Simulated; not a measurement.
# Ca2SeBr6Be, a composed functional: a self-consistent calculation at fixed positions

Program: an electronic-structure code (development build), plane waves with its own PAW datasets. The cell is a crystal's, with a point defect. It was generated, and needn't be a real material.

## Input

Lengths are in Å, energies in eV and positions fractional. Keys for the starting density, mixing and convergence are left out.

```yaml
crystal:
  lattice:
    - [-0.047005, 4.96474, 4.865653]
    - [5.022164, -0.202638, 5.021286]
    - [4.965154, 5.063363, -0.145628]
  atoms:
    - { symbol: Ca, position: [0.250263, 0.258901, 0.256279] }
    - { symbol: Ca, position: [0.710784, 0.749595, 0.725857] }
    - { symbol: Se, position: [0.968714, 0.991265, 0.034081] }
    - { symbol: Br, position: [0.748668, 0.271131, 0.237566] }
    - { symbol: Br, position: [0.277018, 0.738406, 0.235686] }
    - { symbol: Br, position: [0.258867, 0.72671, 0.719486] }
    - { symbol: Br, position: [0.751391, 0.277449, 0.761934] }
    - { symbol: Br, position: [0.235003, 0.220724, 0.759826] }
    - { symbol: Br, position: [0.780917, 0.759816, 0.234221] }
    - { symbol: Be, position: [0.443247, 0.502786, 0.601454] }
kpoints:
  mp_grid: { grid: [3, 3, 3], shift: [0.5, 0.0, 0.5] }
magnetization:
  spin_polarized: false
scf:
  occupations: { method: fermi_dirac }
  lower_state_search: "off"
hamiltonian:
  pseudopotentials: { kind: paw }
  xc: { exchange: r2scan, correlation: pbesol }
total_charge: 1
basis:
  ecutwfc: 500
```

## Result

- Free energy: -26034.2278 eV per cell, -2603.4228 eV per atom (its zero depends on the PAW datasets)
- Energy extrapolated to zero smearing: -26034.1887 eV per cell
- Valence electrons: 79
- k-points at the start of the run: 14
- Spin: not polarised

Electrons near each atom are the smooth valence density's integral over a sphere (radii in Å: Ca 1.40, Se 1.40, Br 1.40, Be 1.31). The spheres may overlap, only waves up to 11 Å⁻¹ are summed, and the values aren't ionic charges.

| Atom | Electrons |
|---|---|
| Ca 1 | 8.07 |
| Ca 2 | 8.11 |
| Se 3 | 15.54 |
| Br 4 | 6.15 |
| Br 5 | 6.13 |
| Br 6 | 6.38 |
| Br 7 | 6.19 |
| Br 8 | 6.19 |
| Br 9 | 6.36 |
| Be 10 | 2.24 |

Long-wave Fourier components of the smooth valence density, as its integral over the cell times exp(-iG·r), in electrons:

| h k l | d, Å | Re | Im |
|---|---|---|---|
| 0 1 0 | 5.987 | 10.8 | 0.91 |
| 0 0 1 | 5.899 | 12.4 | -2.40 |
| 1 0 0 | 5.748 | 10.9 | 2.05 |
| 1 1 1 | 5.678 | 18.3 | 0.97 |
| 1 0 1 | 5.108 | 10.8 | -1.57 |
| 0 1 1 | 5.016 | 10.1 | -4.27 |
| 1 1 0 | 5.010 | 10.5 | 0.57 |
| 0 1 -1 | 3.688 | 17.2 | 1.81 |
| 1 -1 0 | 3.616 | 17.3 | 3.47 |
| 1 2 1 | 3.547 | 17.2 | -0.45 |
| 1 1 2 | 3.543 | 16.4 | -0.76 |
| 1 0 -1 | 3.543 | 16.4 | 7.15 |
| 2 1 1 | 3.475 | 16.2 | 8.32 |
| 1 -1 1 | 3.140 | 8.95 | -1.26 |

This state isn't known to be the ground state.
